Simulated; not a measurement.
# P2S2U2, r2SCAN: a self-consistent calculation at fixed positions

Program: an electronic-structure code (development build), plane waves with its own PAW datasets. The cell is a known structure type with other elements put in, at an estimated volume. It was generated, and needn't be a real material.

## Input

Lengths are in Å, energies in eV and positions fractional. Keys for the starting density, mixing and convergence are left out.

```yaml
crystal:
  lattice:
    - [3.827077, 0.0, 0.0]
    - [0.0, 3.827077, 0.0]
    - [0.0, 0.0, 7.928278]
  atoms:
    - { symbol: P, position: [0.0, 0.0, 0.0] }
    - { symbol: P, position: [0.5, 0.5, 0.0] }
    - { symbol: S, position: [0.5, 0.0, 0.6435] }
    - { symbol: S, position: [0.0, 0.5, 0.3565] }
    - { symbol: U, position: [0.5, 0.0, 0.261] }
    - { symbol: U, position: [0.0, 0.5, 0.739] }
kpoints:
  mp_grid: { grid: [5, 5, 3], shift: [0.5, 0.5, 0.0] }
magnetization:
  spin_polarized: false
scf:
  occupations: { method: fermi_dirac, width: 0.0357 }
  lower_state_search: "off"
hamiltonian:
  pseudopotentials: { kind: paw }
  xc: r2scan
basis:
  ecutwfc: 500
```

## Result

- Free energy: -31535.1880 eV per cell, -5255.8647 eV per atom (its zero depends on the PAW datasets)
- Energy extrapolated to zero smearing: -31535.1605 eV per cell
- Valence electrons: 50
- k-points at the start of the run: 12
- Spin: not polarised

Electrons near each atom are the smooth valence density's integral over a sphere (radii in Å: P 1.39, S 1.32, U 1.40). The spheres may overlap, only waves up to 11 Å⁻¹ are summed, and the values aren't ionic charges.

| Atom | Electrons |
|---|---|
| P 1 | 4.69 |
| P 2 | 4.69 |
| S 3 | 5.48 |
| S 4 | 5.48 |
| U 5 | 10.90 |
| U 6 | 10.90 |

Long-wave Fourier components of the smooth valence density, as the integral over the cell of the density times exp(-iG·r), in electrons:

| h k l | d, Å | Re | Im |
|---|---|---|---|
| 0 0 1 | 7.928 | 0.43 | 0.00 |
| 0 0 2 | 3.964 | -11.8 | 0.00 |
| 0 1 1 | 3.446 | 0.00 | -8.22 |
| 0 1 -1 | 3.446 | 0.00 | 8.22 |
| 1 0 1 | 3.446 | 0.00 | 8.22 |
| 1 0 -1 | 3.446 | 0.00 | -8.22 |
| 0 1 2 | 2.753 | 0.00 | -3.27 |
| 0 1 -2 | 2.753 | 0.00 | 3.27 |
| 1 0 2 | 2.753 | 0.00 | 3.27 |
| 1 0 -2 | 2.753 | 0.00 | -3.27 |
| 1 1 0 | 2.706 | -10.4 | 0.00 |
| 1 -1 0 | 2.706 | -10.4 | 0.00 |
| 0 0 3 | 2.643 | 7.78 | 0.00 |
| 1 1 1 | 2.561 | 5.23 | 0.00 |

This state isn't known to be the ground state.
